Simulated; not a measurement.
# RbRhO4, a composed functional: a self-consistent calculation at fixed positions

Program: an electronic-structure code (development build), plane waves with its own PAW datasets. The cell is a known structure type with other elements put in, then strained and with its atoms displaced. It was generated, and needn't be a real material.

## Input

Lengths are in Å, energies in eV and positions fractional. Keys for the starting density, mixing and convergence are left out.

```yaml
crystal:
  lattice:
    - [-0.107039, 3.740471, 3.741273]
    - [3.698426, -0.070926, 3.70516]
    - [3.649807, 3.655739, -0.022307]
  atoms:
    - { symbol: Rb, position: [0.493365, 0.510986, 0.50323] }
    - { symbol: Rh, position: [0.025936, 0.012943, 0.981729] }
    - { symbol: O, position: [0.099978, 0.129685, 0.155941] }
    - { symbol: O, position: [0.656113, 0.12986, 0.101786] }
    - { symbol: O, position: [0.14175, 0.122645, 0.613618] }
    - { symbol: O, position: [0.108418, 0.617524, 0.116491] }
kpoints:
  mp_grid: { grid: [4, 4, 4], shift: [0.5, 0.5, 0.0] }
magnetization:
  spin_polarized: false
scf:
  occupations: { method: fermi_dirac }
  lower_state_search: "off"
hamiltonian:
  pseudopotentials: { kind: paw }
  xc: { exchange: b88, correlation: lda }
basis:
  ecutwfc: 420
```

## Result

- Free energy: -12089.6009 eV per cell, -2014.9335 eV per atom (its zero depends on the PAW datasets)
- Energy extrapolated to zero smearing: -12089.5185 eV per cell
- Valence electrons: 50
- k-points at the start of the run: 32
- Spin: not polarised

Electrons near each atom are the smooth valence density's integral over a sphere (radii in Å: Rb 1.40, Rh 1.40, O 0.95). The spheres may overlap, only waves up to 11 Å⁻¹ are summed, and the values aren't ionic charges.

| Atom | Electrons |
|---|---|
| Rb 1 | 7.47 |
| Rh 2 | 19.88 |
| O 3 | 5.97 |
| O 4 | 5.84 |
| O 5 | 5.95 |
| O 6 | 5.69 |

Long-wave Fourier components of the smooth valence density, as its integral over the cell times exp(-iG·r), in electrons:

| h k l | d, Å | Re | Im |
|---|---|---|---|
| 1 0 0 | 4.396 | 15.6 | -8.58 |
| 0 1 0 | 4.340 | 14.0 | -8.49 |
| 0 0 1 | 4.266 | 14.0 | -6.11 |
| 1 1 1 | 4.231 | 13.6 | 6.74 |
| 1 1 0 | 3.734 | 17.5 | -3.06 |
| 1 0 1 | 3.731 | 18.3 | -0.39 |
| 0 1 1 | 3.725 | 15.8 | 0.05 |
| 1 -1 0 | 2.693 | 12.9 | 0.31 |
| 1 0 -1 | 2.658 | 12.4 | 1.35 |
| 2 1 1 | 2.644 | 12.2 | -1.28 |
| 0 1 -1 | 2.635 | 12.3 | -1.76 |
| 1 2 1 | 2.617 | 12.4 | -3.43 |
| 1 1 2 | 2.583 | 12.3 | 1.76 |
| 1 -1 -1 | 2.284 | -2.00 | -4.86 |

This state isn't known to be the ground state.
